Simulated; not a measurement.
# Au2Te2O6, r2SCAN: a self-consistent calculation at fixed positions

Program: an electronic-structure code (development build), plane waves with its own PAW datasets. The cell is a known structure type with other elements put in, then strained and with its atoms displaced. It was generated, and needn't be a real material.

## Input

Lengths are in Å, energies in eV and positions fractional. Keys for the starting density, mixing and convergence are left out.

```yaml
crystal:
  lattice:
    - [1.970902, 3.283535, -0.012469]
    - [-2.030821, 3.31813, 0.014486]
    - [-0.077055, 0.003329, 11.062455]
  atoms:
    - { symbol: Au, position: [0.006801, 0.98811, 0.976776] }
    - { symbol: Au, position: [0.958156, 0.998687, 0.505691] }
    - { symbol: Te, position: [0.332571, 0.345975, 0.263854] }
    - { symbol: Te, position: [0.622464, 0.688899, 0.750201] }
    - { symbol: O, position: [0.054197, 0.023378, 0.268221] }
    - { symbol: O, position: [0.969922, 0.043616, 0.763976] }
    - { symbol: O, position: [0.290873, 0.388718, 0.0694] }
    - { symbol: O, position: [0.65144, 0.663687, 0.574913] }
    - { symbol: O, position: [0.35767, 0.2817, 0.442863] }
    - { symbol: O, position: [0.616926, 0.656552, 0.922273] }
kpoints:
  mp_grid: { grid: [5, 5, 2], shift: [0.5, 0.0, 0.0] }
magnetization:
  spin_polarized: false
scf:
  occupations: { method: fermi_dirac }
  lower_state_search: "off"
hamiltonian:
  pseudopotentials: { kind: paw }
  xc: r2scan
total_charge: 1
basis:
  ecutwfc: 500
```

## Result

- Free energy: -43722.5464 eV per cell, -4372.2546 eV per atom (its zero depends on the PAW datasets)
- Energy extrapolated to zero smearing: -43722.4265 eV per cell
- Valence electrons: 105
- k-points at the start of the run: 26
- Spin: not polarised

Electrons near each atom are the smooth valence density's integral over a sphere (radii in Å: Au 1.40, Te 1.40, O 0.95). The spheres may overlap, only waves up to 11 Å⁻¹ are summed, and the values aren't ionic charges.

| Atom | Electrons |
|---|---|
| Au 1 | 17.50 |
| Au 2 | 17.54 |
| Te 3 | 14.02 |
| Te 4 | 14.24 |
| O 5 | 5.61 |
| O 6 | 5.57 |
| O 7 | 5.45 |
| O 8 | 5.60 |
| O 9 | 5.60 |
| O 10 | 5.64 |

Long-wave Fourier components of the smooth valence density, as its integral over the cell times exp(-iG·r), in electrons:

| h k l | d, Å | Re | Im |
|---|---|---|---|
| 0 0 1 | 11.062 | -1.84 | 4.22 |
| 0 0 2 | 5.531 | 9.22 | 7.44 |
| 0 0 3 | 3.687 | 0.55 | 7.34 |
| 0 1 0 | 3.449 | 16.0 | 0.42 |
| 1 0 0 | 3.395 | 11.7 | -0.90 |
| 0 1 1 | 3.304 | -25.8 | 6.53 |
| 1 1 0 | 3.300 | 18.1 | -0.18 |
| 0 1 -1 | 3.281 | 21.0 | -0.66 |
| 1 0 -1 | 3.256 | 25.8 | -2.96 |
| 1 0 1 | 3.235 | -22.5 | -5.11 |
| 1 1 1 | 3.163 | 25.2 | 0.63 |
| 1 1 -1 | 3.162 | -20.1 | -7.12 |
| 0 1 2 | 2.942 | 18.9 | 5.99 |
| 0 1 -2 | 2.911 | 14.8 | -4.23 |

This state isn't known to be the ground state.
